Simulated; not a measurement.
# Ge2Al2Sr3, a composed functional: a self-consistent calculation at fixed positions

Program: an electronic-structure code (development build), plane waves with its own PAW datasets. The cell is a known structure type with other elements put in, then strained and with its atoms displaced. It was generated, and needn't be a real material.

## Input

Lengths are in Å, energies in eV and positions fractional. Keys for the starting density, mixing and convergence are left out.

```yaml
crystal:
  lattice:
    - [0.044532, -0.04394, 4.818716]
    - [4.422735, -0.00489, 0.040217]
    - [2.178261, 9.6193, -2.477214]
  atoms:
    - { symbol: Ge, position: [0.371876, 0.691107, 0.723804] }
    - { symbol: Ge, position: [0.663591, 0.411379, 0.271312] }
    - { symbol: Al, position: [0.423021, 0.045641, 0.880411] }
    - { symbol: Al, position: [0.549957, 0.934745, 0.140154] }
    - { symbol: Sr, position: [0.991205, 0.467653, 0.994506] }
    - { symbol: Sr, position: [0.20991, 0.800072, 0.357644] }
    - { symbol: Sr, position: [0.790223, 0.187701, 0.633288] }
kpoints:
  mp_grid: { grid: [4, 4, 2], shift: [0.0, 0.0, 0.5] }
magnetization:
  spin_polarized: false
scf:
  occupations: { method: fermi_dirac }
  lower_state_search: "off"
hamiltonian:
  pseudopotentials: { kind: paw }
  xc: { exchange: { rpw86: 0.66, pbe: 0.34 }, correlation: pbe }
basis:
  ecutwfc: 420
```

## Result

- Free energy: -20430.4428 eV per cell, -2918.6347 eV per atom (its zero depends on the PAW datasets)
- Energy extrapolated to zero smearing: -20430.4006 eV per cell
- Valence electrons: 64
- k-points at the start of the run: 16
- Spin: not polarised

Electrons near each atom are the smooth valence density's integral over a sphere (radii in Å: Ge 1.40, Al 1.40, Sr 1.40). The spheres may overlap, only waves up to 11 Å⁻¹ are summed, and the values aren't ionic charges.

| Atom | Electrons |
|---|---|
| Ge 1 | 12.94 |
| Ge 2 | 12.99 |
| Al 3 | 2.11 |
| Al 4 | 2.18 |
| Sr 5 | 8.03 |
| Sr 6 | 8.05 |
| Sr 7 | 8.01 |

Long-wave Fourier components of the smooth valence density, as its integral over the cell times exp(-iG·r), in electrons:

| h k l | d, Å | Re | Im |
|---|---|---|---|
| 0 0 1 | 9.599 | -3.06 | -0.31 |
| 0 0 2 | 4.799 | -18.4 | -0.33 |
| 1 0 -1 | 4.693 | -4.41 | 1.57 |
| 1 0 0 | 4.653 | -6.93 | 1.73 |
| 0 1 0 | 4.311 | -13.2 | 3.72 |
| 0 1 1 | 4.307 | -12.1 | 3.55 |
| 1 0 -2 | 3.883 | 11.3 | -2.11 |
| 1 0 1 | 3.815 | 13.7 | -1.61 |
| 0 1 -1 | 3.641 | 2.27 | -7.10 |
| 0 1 2 | 3.635 | 1.62 | -7.85 |
| 1 1 0 | 3.288 | 22.4 | -9.77 |
| 1 -1 -1 | 3.228 | 23.2 | 4.05 |
| 0 0 3 | 3.200 | 21.4 | 1.82 |
| 1 1 -1 | 3.124 | -13.1 | -0.31 |

This state isn't known to be the ground state.
